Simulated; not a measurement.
# KVF6Re2, PBEsol: a self-consistent calculation at fixed positions

Program: an electronic-structure code (development build), plane waves with its own PAW datasets. The cell is a known structure type with other elements put in, at an estimated volume. It was generated, and needn't be a real material.

## Input

Lengths are in Å, energies in eV and positions fractional. Keys for the starting density, mixing and convergence are left out.

```yaml
crystal:
  lattice:
    - [0.0, 3.96378273, 3.96378273]
    - [3.96378273, 0.0, 3.96378273]
    - [3.96378273, 3.96378273, 0.0]
  atoms:
    - { symbol: K, position: [0.5, 0.5, 0.5] }
    - { symbol: V, position: [0.0, 0.0, 0.0] }
    - { symbol: F, position: [0.785, 0.215, 0.215] }
    - { symbol: F, position: [0.215, 0.785, 0.215] }
    - { symbol: F, position: [0.215, 0.785, 0.785] }
    - { symbol: F, position: [0.785, 0.215, 0.785] }
    - { symbol: F, position: [0.215, 0.215, 0.785] }
    - { symbol: F, position: [0.785, 0.785, 0.215] }
    - { symbol: Re, position: [0.25, 0.25, 0.25] }
    - { symbol: Re, position: [0.75, 0.75, 0.75] }
kpoints:
  mp_grid: { grid: [4, 4, 4], shift: [0.0, 0.0, 0.0] }
magnetization:
  spin_polarized: false
scf:
  occupations: { method: fermi_dirac }
hamiltonian:
  pseudopotentials: { kind: paw }
  xc: pbesol
basis:
  ecutwfc: 420
```

## Result

- Free energy: -30661.6521 eV per cell, -3066.1652 eV per atom (its zero depends on the PAW datasets)
- Energy extrapolated to zero smearing: -30661.3370 eV per cell
- Valence electrons: 94
- k-points at the start of the run: 8
- Spin: not polarised

Electrons near each atom are the smooth valence density's integral over a sphere (radii in Å: K 1.40, V 1.40, F 0.96, Re 1.40). The spheres may overlap, only waves up to 11 Å⁻¹ are summed, and the values aren't ionic charges.

| Atom | Electrons |
|---|---|
| K 1 | 8.28 |
| V 2 | 16.79 |
| F 3 | 6.79 |
| F 4 | 6.79 |
| F 5 | 6.79 |
| F 6 | 6.79 |
| F 7 | 6.79 |
| F 8 | 6.79 |
| Re 9 | 13.04 |
| Re 10 | 13.04 |

Long-wave Fourier components of the smooth valence density, as its integral over the cell times exp(-iG·r), in electrons:

| h k l | d, Å | Re | Im |
|---|---|---|---|
| 0 0 1 | 4.577 | 11.7 | 0.00 |
| 0 1 0 | 4.577 | 11.7 | 0.00 |
| 1 0 0 | 4.577 | 11.7 | 0.00 |
| 1 1 1 | 4.577 | 11.7 | 0.00 |
| 0 1 1 | 3.964 | 8.45 | 0.00 |
| 1 0 1 | 3.964 | 8.45 | 0.00 |
| 1 1 0 | 3.964 | 8.45 | 0.00 |
| 0 1 -1 | 2.803 | 19.4 | 0.00 |
| 1 0 -1 | 2.803 | 19.4 | 0.00 |
| 1 1 2 | 2.803 | 19.4 | 0.00 |
| 1 2 1 | 2.803 | 19.4 | 0.00 |
| 1 -1 0 | 2.803 | 19.4 | 0.00 |
| 2 1 1 | 2.803 | 19.4 | 0.00 |
| 0 1 2 | 2.390 | 1.29 | 0.00 |

This state isn't known to be the ground state.
